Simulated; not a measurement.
# Bi2YISi4, a composed functional: a self-consistent calculation at fixed positions

Program: an electronic-structure code (development build), plane waves with its own PAW datasets. The cell is a known structure type with other elements put in, then strained and with its atoms displaced. It was generated, and needn't be a real material.

## Input

Lengths are in Å, energies in eV and positions fractional. Keys for the starting density, mixing and convergence are left out.

```yaml
crystal:
  lattice:
    - [3.955819, 0.008643, -0.007922]
    - [0.008643, 4.124441, -0.092215]
    - [-0.019415, -0.225989, 10.004015]
  atoms:
    - { symbol: Bi, position: [0.49047, 0.483416, 0.740382] }
    - { symbol: Bi, position: [0.438175, 0.49371, 0.283081] }
    - { symbol: "Y", position: [0.96967, 0.987305, 0.99948] }
    - { symbol: I, position: [0.008779, 0.973707, 0.508169] }
    - { symbol: Si, position: [0.476844, 0.990682, 0.864009] }
    - { symbol: Si, position: [0.044427, 0.529124, 0.856397] }
    - { symbol: Si, position: [0.476703, 0.982362, 0.182687] }
    - { symbol: Si, position: [0.963957, 0.538538, 0.13337] }
kpoints:
  mp_grid: { grid: [5, 5, 2], shift: [0.5, 0.5, 0.0] }
magnetization:
  spin_polarized: false
scf:
  occupations: { method: fermi_dirac }
  lower_state_search: "off"
hamiltonian:
  pseudopotentials: { kind: paw }
  xc: { exchange: { b88: 0.89, rpbe: 0.11 }, correlation: vwn5 }
basis:
  ecutwfc: 420
```

## Result

- Free energy: -39170.3098 eV per cell, -4896.2887 eV per atom (its zero depends on the PAW datasets)
- Energy extrapolated to zero smearing: -39170.2467 eV per cell
- Valence electrons: 74
- k-points at the start of the run: 26
- Spin: not polarised

Electrons near each atom are the smooth valence density's integral over a sphere (radii in Å: Bi 1.40, Y 1.40, I 1.40, Si 1.40). The spheres may overlap, only waves up to 11 Å⁻¹ are summed, and the values aren't ionic charges.

| Atom | Electrons |
|---|---|
| Bi 1 | 13.50 |
| Bi 2 | 13.40 |
| Y 3 | 10.00 |
| I 4 | 15.17 |
| Si 5 | 4.12 |
| Si 6 | 4.37 |
| Si 7 | 3.97 |
| Si 8 | 3.93 |

Long-wave Fourier components of the smooth valence density, as its integral over the cell times exp(-iG·r), in electrons:

| h k l | d, Å | Re | Im |
|---|---|---|---|
| 0 0 1 | 9.996 | -1.25 | 0.74 |
| 0 0 2 | 4.998 | -2.81 | 2.48 |
| 0 1 0 | 4.121 | -0.62 | 2.48 |
| 1 0 0 | 3.956 | -0.07 | -4.44 |
| 0 1 -1 | 3.872 | -3.51 | -0.67 |
| 0 1 1 | 3.751 | -2.11 | -0.47 |
| 1 0 -1 | 3.683 | -0.20 | 2.25 |
| 1 0 1 | 3.674 | -4.82 | 2.46 |
| 0 0 3 | 3.332 | -3.40 | 1.26 |
| 0 1 -2 | 3.252 | 32.0 | 6.41 |
| 0 1 2 | 3.112 | 31.4 | 0.16 |
| 1 0 -2 | 3.108 | 29.8 | 7.49 |
| 1 0 2 | 3.096 | 33.4 | 0.53 |
| 1 1 0 | 2.860 | 24.9 | 6.83 |

This state isn't known to be the ground state.
